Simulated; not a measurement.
# SrFeO2, r2SCAN with spin-orbit coupling: a self-consistent calculation at fixed positions

Program: an electronic-structure code (development build), plane waves with its own PAW datasets. The cell is strained, with displaced atoms. It was generated, and needn't be a real material.

## Input

Lengths are in Å, energies in eV and positions fractional. Keys for the starting density, mixing and convergence are left out.

```yaml
crystal:
  lattice:
    - [3.993321, -0.000824, 0.002551]
    - [-0.000824, 3.992917, 0.000535]
    - [0.002221, 0.000466, 3.482715]
  atoms:
    - { symbol: Sr, position: [0.51253, 0.602448, 0.407827] }
    - { symbol: Fe, position: [0.988949, 0.035664, 0.938507], spin: 4, spin_axis: [1.0, -0.00021, 0.00064] }
    - { symbol: O, position: [0.475539, 0.008798, 0.970136] }
    - { symbol: O, position: [0.998318, 0.507628, 0.052698] }
kpoints:
  mp_grid: { grid: [5, 5, 5], shift: [0.5, 0.5, 0.0] }
magnetization:
  noncollinear: true
  spin_orbit: true
scf:
  occupations: { method: fermi_dirac }
hamiltonian:
  pseudopotentials: { kind: paw_fr }
  xc: r2scan
basis:
  ecutwfc: 500
```

## Result

- Free energy: -9175.3348 eV per cell, -2293.8337 eV per atom (its zero depends on the PAW datasets)
- Energy extrapolated to zero smearing: -9175.3283 eV per cell
- Valence electrons: 38
- k-points at the start of the run: 125
- Spin: spinor wavefunctions
- Total spin moment of the cell: about (4.0, 0.0, 0.0) μB

Electrons near each atom are the smooth valence density's integral over a sphere (radii in Å: Sr 1.40, Fe 1.40, O 0.95). The spheres may overlap, only waves up to 11 Å⁻¹ are summed, and the values aren't ionic charges. The spin moments are the program's own, under a smooth weight round each atom that overlaps its neighbours', so an atom can show some of a neighbour's spin and they needn't add up to the total.

| Atom | Electrons | Spin moment (x, y, z), μB |
|---|---|---|
| Sr 1 | 8.27 | 0.00, 0.00, 0.00 |
| Fe 2 | 15.66 | 3.43, 0.00, 0.00 |
| O 3 | 5.76 | 0.43, 0.00, 0.00 |
| O 4 | 5.73 | 0.42, 0.00, 0.00 |

Long-wave Fourier components of the smooth valence density, as the integral over the cell of the density times exp(-iG·r), in electrons:

| h k l | d, Å | Re | Im |
|---|---|---|---|
| 1 0 0 | 3.993 | 6.70 | 0.63 |
| 0 1 0 | 3.993 | 7.54 | 0.83 |
| 0 0 1 | 3.483 | 16.2 | 0.83 |
| 1 -1 0 | 2.824 | 5.49 | 4.34 |
| 1 1 0 | 2.823 | 5.34 | -4.85 |
| 1 0 1 | 2.626 | 12.8 | 3.74 |
| 0 1 1 | 2.625 | 14.4 | 3.51 |
| 0 1 -1 | 2.624 | 9.89 | -11.8 |
| 1 0 -1 | 2.623 | 12.7 | -4.07 |
| 1 -1 1 | 2.194 | -0.61 | 2.73 |
| 1 1 1 | 2.194 | -0.45 | 2.79 |
| 1 -1 -1 | 2.193 | -0.39 | -2.20 |
| 1 1 -1 | 2.192 | 0.31 | -2.62 |
| 2 0 0 | 1.997 | 16.7 | 1.82 |

This state isn't known to be the ground state.
